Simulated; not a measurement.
# Ca2Ge2O5, r2SCAN: a self-consistent calculation at fixed positions

Program: an electronic-structure code (development build), plane waves with its own PAW datasets. The cell is a crystal's, with a point defect. It was generated, and needn't be a real material.

## Input

Lengths are in Å, energies in eV and positions fractional. Keys for the starting density, mixing and convergence are left out.

```yaml
crystal:
  lattice:
    - [2.403651, -1.758029, -4.408892]
    - [0.033206, 3.034669, -4.395742]
    - [3.306824, 1.779493, 4.379577]
  atoms:
    - { symbol: Ca, position: [0.337801, 0.401263, 0.099553] }
    - { symbol: Ca, position: [0.670427, 0.605408, 0.916715] }
    - { symbol: Ge, position: [0.140523, 0.156691, 0.499123] }
    - { symbol: Ge, position: [0.896452, 0.802318, 0.532039] }
    - { symbol: O, position: [0.579119, 0.920025, 0.688684] }
    - { symbol: O, position: [0.248919, 0.556148, 0.740375] }
    - { symbol: O, position: [0.441569, 0.022411, 0.246846] }
    - { symbol: O, position: [0.795601, 0.453326, 0.28956] }
    - { symbol: O, position: [0.113117, 0.816558, 0.272524] }
kpoints:
  mp_grid: { grid: [4, 4, 4], shift: [0.5, 0.0, 0.0] }
magnetization:
  spin_polarized: false
scf:
  occupations: { method: fermi_dirac }
  lower_state_search: "off"
hamiltonian:
  pseudopotentials: { kind: paw }
  xc: r2scan
total_charge: 2
basis:
  ecutwfc: 500
```

## Result

- Free energy: -15110.3397 eV per cell, -1678.9266 eV per atom (its zero depends on the PAW datasets)
- Energy extrapolated to zero smearing: -15110.2895 eV per cell
- Valence electrons: 76
- k-points at the start of the run: 32
- Spin: not polarised

Electrons near each atom are the smooth valence density's integral over a sphere (radii in Å: Ca 1.40, Ge 1.40, O 0.95). The spheres may overlap, only waves up to 11 Å⁻¹ are summed, and the values aren't ionic charges.

| Atom | Electrons |
|---|---|
| Ca 1 | 8.78 |
| Ca 2 | 8.57 |
| Ge 3 | 13.36 |
| Ge 4 | 13.14 |
| O 5 | 5.57 |
| O 6 | 5.67 |
| O 7 | 5.46 |
| O 8 | 5.66 |
| O 9 | 5.71 |

Long-wave Fourier components of the smooth valence density, as its integral over the cell times exp(-iG·r), in electrons:

| h k l | d, Å | Re | Im |
|---|---|---|---|
| 0 0 1 | 4.888 | -14.5 | -4.23 |
| 0 1 0 | 4.455 | 0.27 | 8.63 |
| 1 1 -1 | 4.396 | 9.99 | 4.43 |
| 1 0 0 | 4.370 | 4.45 | -4.72 |
| 1 0 -1 | 3.952 | -15.0 | 3.58 |
| 1 1 0 | 3.909 | -11.8 | 0.87 |
| 0 1 -1 | 3.867 | -10.5 | -0.14 |
| 0 1 1 | 2.916 | -22.5 | -3.26 |
| 1 1 -2 | 2.866 | -19.0 | -7.68 |
| 1 0 1 | 2.835 | -21.0 | -1.31 |
| 1 -1 0 | 2.672 | 14.9 | -6.11 |
| 1 2 -1 | 2.670 | 16.1 | 3.96 |
| 2 1 -1 | 2.660 | 20.1 | 4.94 |
| 1 0 -2 | 2.505 | 17.7 | 0.43 |

This state isn't known to be the ground state.
